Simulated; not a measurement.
# F6Cs2Ni, PBE: a self-consistent calculation at fixed positions

Program: an electronic-structure code (development build), plane waves with its own PAW datasets. The cell is a known structure type with other elements put in, at an estimated volume. It was generated, and needn't be a real material.

## Input

Lengths are in Å, energies in eV and positions fractional. Keys for the starting density, mixing and convergence are left out.

```yaml
crystal:
  lattice:
    - [0.0, 4.253512, 4.253512]
    - [4.253512, 0.0, 4.253512]
    - [4.253512, 4.253512, 0.0]
  atoms:
    - { symbol: F, position: [0.805, 0.195, 0.195] }
    - { symbol: F, position: [0.195, 0.805, 0.195] }
    - { symbol: F, position: [0.195, 0.805, 0.805] }
    - { symbol: F, position: [0.805, 0.195, 0.805] }
    - { symbol: F, position: [0.195, 0.195, 0.805] }
    - { symbol: F, position: [0.805, 0.805, 0.195] }
    - { symbol: Cs, position: [0.25, 0.25, 0.25] }
    - { symbol: Cs, position: [0.75, 0.75, 0.75] }
    - { symbol: Ni, position: [0.0, 0.0, 0.0] }
kpoints:
  mp_grid: { grid: [4, 4, 4], shift: [0.0, 0.0, 0.0] }
magnetization:
  spin_polarized: false
scf:
  occupations: { method: fermi_dirac }
  lower_state_search: "off"
hamiltonian:
  pseudopotentials: { kind: paw }
  xc: pbe
basis:
  ecutwfc: 420
```

## Result

- Free energy: -22032.8358 eV per cell, -2448.0929 eV per atom (its zero depends on the PAW datasets)
- Energy extrapolated to zero smearing: -22032.8358 eV per cell
- Valence electrons: 78
- k-points at the start of the run: 8
- Spin: not polarised

Electrons near each atom are the smooth valence density's integral over a sphere (radii in Å: F 0.96, Cs 1.40, Ni 1.38). The spheres may overlap, only waves up to 11 Å⁻¹ are summed, and the values aren't ionic charges.

| Atom | Electrons |
|---|---|
| F 1 | 6.80 |
| F 2 | 6.80 |
| F 3 | 6.80 |
| F 4 | 6.80 |
| F 5 | 6.80 |
| F 6 | 6.80 |
| Cs 7 | 6.74 |
| Cs 8 | 6.74 |
| Ni 9 | 22.50 |

Long-wave Fourier components of the smooth valence density, as its integral over the cell times exp(-iG·r), in electrons:

| h k l | d, Å | Re | Im |
|---|---|---|---|
| 0 0 1 | 4.912 | 28.7 | 0.00 |
| 0 1 0 | 4.912 | 28.7 | 0.00 |
| 1 0 0 | 4.912 | 28.7 | 0.00 |
| 1 1 1 | 4.912 | 28.7 | 0.00 |
| 0 1 1 | 4.253 | 20.3 | 0.00 |
| 1 0 1 | 4.253 | 20.3 | 0.00 |
| 1 1 0 | 4.253 | 20.3 | 0.00 |
| 0 1 -1 | 3.008 | 13.3 | 0.00 |
| 1 0 -1 | 3.008 | 13.3 | 0.00 |
| 1 1 2 | 3.008 | 13.3 | 0.00 |
| 1 2 1 | 3.008 | 13.3 | 0.00 |
| 1 -1 0 | 3.008 | 13.3 | 0.00 |
| 2 1 1 | 3.008 | 13.3 | 0.00 |
| 0 1 2 | 2.565 | 10.4 | 0.00 |

This state isn't known to be the ground state.
